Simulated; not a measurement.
# P2Sc2, a composed functional: a self-consistent calculation at fixed positions

Program: an electronic-structure code (development build), plane waves with its own PAW datasets. The cell is disordered. It was generated, and needn't be a real material.

## Input

Lengths are in Å, energies in eV and positions fractional. Keys for the starting density, mixing and convergence are left out.

```yaml
crystal:
  lattice:
    - [4.831711, 0.743457, 0.214683]
    - [0.339193, 4.00617, 0.188258]
    - [-0.404805, -0.892281, 4.102747]
  atoms:
    - { symbol: P, position: [0.830454, 0.94388, 0.740111] }
    - { symbol: P, position: [0.287865, 0.669865, 0.618484] }
    - { symbol: Sc, position: [0.909744, 0.345175, 0.337502] }
    - { symbol: Sc, position: [0.472197, 0.940828, 0.17415] }
kpoints:
  mp_grid: { grid: [4, 5, 4], shift: [0.0, 0.0, 0.5] }
magnetization:
  spin_polarized: false
scf:
  occupations: { method: gaussian, width: 0.1 }
  lower_state_search: "off"
hamiltonian:
  pseudopotentials: { kind: paw }
  xc: { exchange: r2scan, correlation: pbe }
basis:
  ecutwfc: 500
```

## Result

- Free energy: -5801.8229 eV per cell, -1450.4557 eV per atom (its zero depends on the PAW datasets)
- Energy extrapolated to zero smearing: -5801.8194 eV per cell
- Valence electrons: 32
- k-points at the start of the run: 40
- Spin: not polarised

Electrons near each atom are the smooth valence density's integral over a sphere (radii in Å: P 1.39, Sc 1.40). The spheres may overlap, only waves up to 11 Å⁻¹ are summed, and the values aren't ionic charges.

| Atom | Electrons |
|---|---|
| P 1 | 4.72 |
| P 2 | 4.66 |
| Sc 3 | 9.62 |
| Sc 4 | 9.62 |

Long-wave Fourier components of the smooth valence density, as the integral over the cell of the density times exp(-iG·r), in electrons:

| h k l | d, Å | Re | Im |
|---|---|---|---|
| 1 0 0 | 4.750 | -0.43 | 2.76 |
| 0 0 1 | 4.150 | -3.00 | -8.71 |
| 0 1 0 | 3.861 | 4.02 | -0.11 |
| 1 1 0 | 3.396 | -3.55 | -7.72 |
| 1 0 -1 | 3.198 | -7.24 | -2.72 |
| 0 1 -1 | 3.081 | 9.44 | 3.68 |
| 1 0 1 | 3.057 | -3.96 | 0.63 |
| 1 1 -1 | 2.881 | 6.56 | -4.66 |
| 1 -1 0 | 2.711 | -10.9 | 5.43 |
| 0 1 1 | 2.627 | 1.23 | 1.39 |
| 1 1 1 | 2.432 | -10.4 | 6.07 |
| 2 0 0 | 2.375 | 5.43 | 7.45 |
| 1 -1 1 | 2.364 | 2.16 | 7.47 |
| 2 1 0 | 2.264 | 5.41 | -1.14 |

This state isn't known to be the ground state.
